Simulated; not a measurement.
# Cu2Sc2O4, r2SCAN +U: a self-consistent calculation at fixed positions

Program: an electronic-structure code (development build), plane waves with its own PAW datasets. The cell matches entry 4000165 of the Crystallography Open Database, at 1.028 times its volume per atom.

## Input

Lengths are in Å, energies in eV and positions fractional. Keys for the starting density, mixing and convergence are left out.

```yaml
crystal:
  lattice:
    - [3.2608764, 0.0, 0.0]
    - [-1.6304382, 2.8240007, 0.0]
    - [0.0, 0.0, 11.52179692]
  atoms:
    - { symbol: Cu, position: [0.3333, 0.6667, 0.25], spin: 1.0 }
    - { symbol: Cu, position: [0.6666, 0.3333, 0.75], spin: 1.0 }
    - { symbol: Sc, position: [0.0, 0.0, 0.0] }
    - { symbol: Sc, position: [0.0, 0.0, 0.5] }
    - { symbol: O, position: [0.3333, 0.6667, 0.08976] }
    - { symbol: O, position: [0.6666, 0.3333, 0.58976] }
    - { symbol: O, position: [0.3333, 0.6667, 0.41024] }
    - { symbol: O, position: [0.6667, 0.3334, 0.91024] }
kpoints:
  mp_grid: { grid: [6, 6, 2], shift: [0.0, 0.0, 0.5] }
magnetization:
  spin_polarized: true
scf:
  occupations: { method: fermi_dirac }
hamiltonian:
  pseudopotentials: { kind: paw }
  xc: r2scan
  hubbard:
    projectors: all-electron-ortho-atomic
    sites: [{ species: Cu, l: d, u: 3.75, j: 0.48 }]
total_charge: 1
basis:
  ecutwfc: 500
```

## Result

- Free energy: -19835.5490 eV per cell, -2479.4436 eV per atom (its zero depends on the PAW datasets)
- Energy extrapolated to zero smearing: -19835.5372 eV per cell
- Valence electrons: 83
- k-points at the start of the run: 36
- Spin: collinear
- Total spin moment of the cell: about 1.0 μB

Electrons near each atom are the smooth valence density's integral over a sphere (radii in Å: Cu 1.40, Sc 1.40, O 0.95). The spheres may overlap, only waves up to 11 Å⁻¹ are summed, and the values aren't ionic charges. The spin moments are the program's own, from other spheres that don't overlap.

| Atom | Electrons | Spin moment, μB |
|---|---|---|
| Cu 1 | 18.73 | 0.42 |
| Cu 2 | 18.73 | 0.42 |
| Sc 3 | 9.71 | 0.00 |
| Sc 4 | 9.72 | 0.00 |
| O 5 | 5.75 | 0.02 |
| O 6 | 5.75 | 0.02 |
| O 7 | 5.75 | 0.02 |
| O 8 | 5.75 | 0.02 |

Long-wave Fourier components of the smooth valence density, as its integral over the cell times exp(-iG·r), in electrons:

| h k l | d, Å | Re | Im |
|---|---|---|---|
| 0 0 2 | 5.761 | -6.97 | 0.00 |
| 0 0 4 | 2.880 | 29.3 | 0.00 |
| 1 0 0 | 2.824 | -11.0 | -0.01 |
| 1 -1 0 | 2.824 | -11.0 | -0.01 |
| 0 1 0 | 2.824 | -11.0 | 0.00 |
| 1 0 1 | 2.743 | -31.9 | -0.01 |
| 1 0 -1 | 2.743 | 31.9 | 0.01 |
| 1 -1 1 | 2.743 | 31.9 | 0.01 |
| 1 -1 -1 | 2.743 | -31.9 | -0.01 |
| 0 1 1 | 2.743 | 31.9 | 0.00 |
| 0 1 -1 | 2.743 | -31.9 | 0.00 |
| 1 0 2 | 2.536 | 20.6 | 0.01 |
| 1 0 -2 | 2.536 | 20.6 | 0.00 |
| 1 -1 2 | 2.536 | 20.6 | 0.00 |

This state isn't known to be the ground state.
